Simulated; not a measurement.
# Ca2Au2Bi2F, a composed functional: a self-consistent calculation at fixed positions

Program: an electronic-structure code (development build), plane waves with its own PAW datasets. The cell is a crystal's, with a point defect. It was generated, and needn't be a real material.

## Input

Lengths are in Å, energies in eV and positions fractional. Keys for the starting density, mixing and convergence are left out.

```yaml
crystal:
  lattice:
    - [-7.01104, 3.200679, 3.261178]
    - [3.653945, -0.074756, 3.632784]
    - [3.573854, 3.332011, 0.005335]
  atoms:
    - { symbol: Ca, position: [0.989049, 0.979386, 0.973303] }
    - { symbol: Ca, position: [0.492426, 0.490785, 0.506828] }
    - { symbol: Au, position: [0.127969, 0.341893, 0.406875] }
    - { symbol: Au, position: [0.618847, 0.884916, 0.849868] }
    - { symbol: Bi, position: [0.237476, 0.785656, 0.733183] }
    - { symbol: Bi, position: [0.735911, 0.254814, 0.238203] }
    - { symbol: F, position: [0.852663, 0.530311, 0.756654] }
kpoints:
  mp_grid: { grid: [3, 4, 5], shift: [0.5, 0.0, 0.5] }
magnetization:
  spin_polarized: false
scf:
  occupations: { method: fermi_dirac }
  lower_state_search: "off"
hamiltonian:
  pseudopotentials: { kind: paw }
  xc: { exchange: { rpw86: 0.82, slater: 0.18 }, correlation: pbe }
basis:
  ecutwfc: 420
```

## Result

- Free energy: -55534.4383 eV per cell, -7933.4912 eV per atom (its zero depends on the PAW datasets)
- Energy extrapolated to zero smearing: -55534.3848 eV per cell
- Valence electrons: 95
- k-points at the start of the run: 31
- Spin: not polarised

Electrons near each atom are the smooth valence density's integral over a sphere (radii in Å: Ca 1.40, Au 1.40, Bi 1.40, F 0.96). The spheres may overlap, only waves up to 11 Å⁻¹ are summed, and the values aren't ionic charges.

| Atom | Electrons |
|---|---|
| Ca 1 | 8.47 |
| Ca 2 | 8.49 |
| Au 3 | 17.90 |
| Au 4 | 17.89 |
| Bi 5 | 12.88 |
| Bi 6 | 12.83 |
| F 7 | 6.65 |

Long-wave Fourier components of the smooth valence density, as its integral over the cell times exp(-iG·r), in electrons:

| h k l | d, Å | Re | Im |
|---|---|---|---|
| 1 0 0 | 7.705 | 3.23 | 4.90 |
| 0 1 0 | 4.361 | -1.11 | -1.13 |
| 1 -1 -1 | 4.310 | -7.23 | 0.15 |
| 1 -1 0 | 4.129 | -7.19 | 18.3 |
| 0 0 1 | 4.093 | -3.82 | 11.4 |
| 1 0 -1 | 4.015 | -2.55 | 24.9 |
| 0 1 1 | 4.008 | -9.72 | 25.5 |
| 2 0 0 | 3.853 | -7.34 | -23.9 |
| 2 -1 -1 | 3.556 | -1.14 | 1.24 |
| 1 1 0 | 3.531 | 0.06 | -5.00 |
| 1 0 1 | 3.314 | -0.34 | 8.40 |
| 2 0 -1 | 3.193 | 3.68 | 2.78 |
| 2 -1 0 | 3.188 | 4.38 | -9.08 |
| 1 1 1 | 3.096 | 5.96 | -3.65 |

This state isn't known to be the ground state.
